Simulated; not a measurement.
# H4Se2, PBE: a self-consistent calculation at fixed positions

Program: an electronic-structure code (development build), plane waves with its own PAW datasets. The cell is strained, with displaced atoms. It was generated, and needn't be a real material.

## Input

Lengths are in Å, energies in eV and positions fractional. Keys for the starting density, mixing and convergence are left out.

```yaml
crystal:
  lattice:
    - [-2.95309, 5.94057, 3.022563]
    - [2.962224, 0.02211, 2.987477]
    - [3.03516, 3.036733, -0.050826]
  atoms:
    - { symbol: H, position: [0.111529, 0.389138, 0.220774] }
    - { symbol: H, position: [0.614608, 0.867954, 0.268809] }
    - { symbol: H, position: [0.381029, 0.098616, 0.775581] }
    - { symbol: H, position: [0.864083, 0.612008, 0.793783] }
    - { symbol: Se, position: [0.987565, 0.984668, 0.998524] }
    - { symbol: Se, position: [0.501763, 0.521867, 0.98994] }
kpoints:
  mp_grid: { grid: [3, 5, 5], shift: [0.0, 0.0, 0.0] }
magnetization:
  spin_polarized: false
scf:
  occupations: { method: fermi_dirac }
  lower_state_search: "off"
hamiltonian:
  pseudopotentials: { kind: paw }
  xc: pbe
basis:
  ecutwfc: 420
```

## Result

- Free energy: -10993.7426 eV per cell, -1832.2904 eV per atom (its zero depends on the PAW datasets)
- Energy extrapolated to zero smearing: -10993.6926 eV per cell
- Valence electrons: 36
- k-points at the start of the run: 38
- Spin: not polarised

Electrons near each atom are the smooth valence density's integral over a sphere (radii in Å: H 0.66, Se 1.40). The spheres may overlap, only waves up to 11 Å⁻¹ are summed, and the values aren't ionic charges.

| Atom | Electrons |
|---|---|
| H 1 | 0.40 |
| H 2 | 0.41 |
| H 3 | 0.41 |
| H 4 | 0.41 |
| Se 5 | 14.50 |
| Se 6 | 14.50 |

Long-wave Fourier components of the smooth valence density, as the integral over the cell of the density times exp(-iG·r), in electrons:

| h k l | d, Å | Re | Im |
|---|---|---|---|
| 1 0 0 | 6.906 | -0.09 | 1.38 |
| 1 0 1 | 3.661 | 0.14 | 0.28 |
| 0 1 0 | 3.618 | 0.03 | 2.95 |
| 0 1 1 | 3.615 | -0.19 | 2.20 |
| 0 0 1 | 3.539 | 23.9 | 0.85 |
| 1 1 1 | 3.461 | 22.9 | 1.14 |
| 2 0 0 | 3.453 | 23.3 | 1.57 |
| 1 -1 0 | 3.426 | 22.9 | 1.26 |
| 1 1 0 | 3.021 | 19.1 | 0.04 |
| 2 0 1 | 2.997 | 19.2 | 2.26 |
| 1 -1 -1 | 2.995 | 19.3 | 0.17 |
| 1 0 -1 | 2.806 | 0.17 | 1.48 |
| 2 1 1 | 2.748 | -0.37 | 3.68 |
| 2 -1 0 | 2.713 | 0.09 | -0.39 |

This state isn't known to be the ground state.
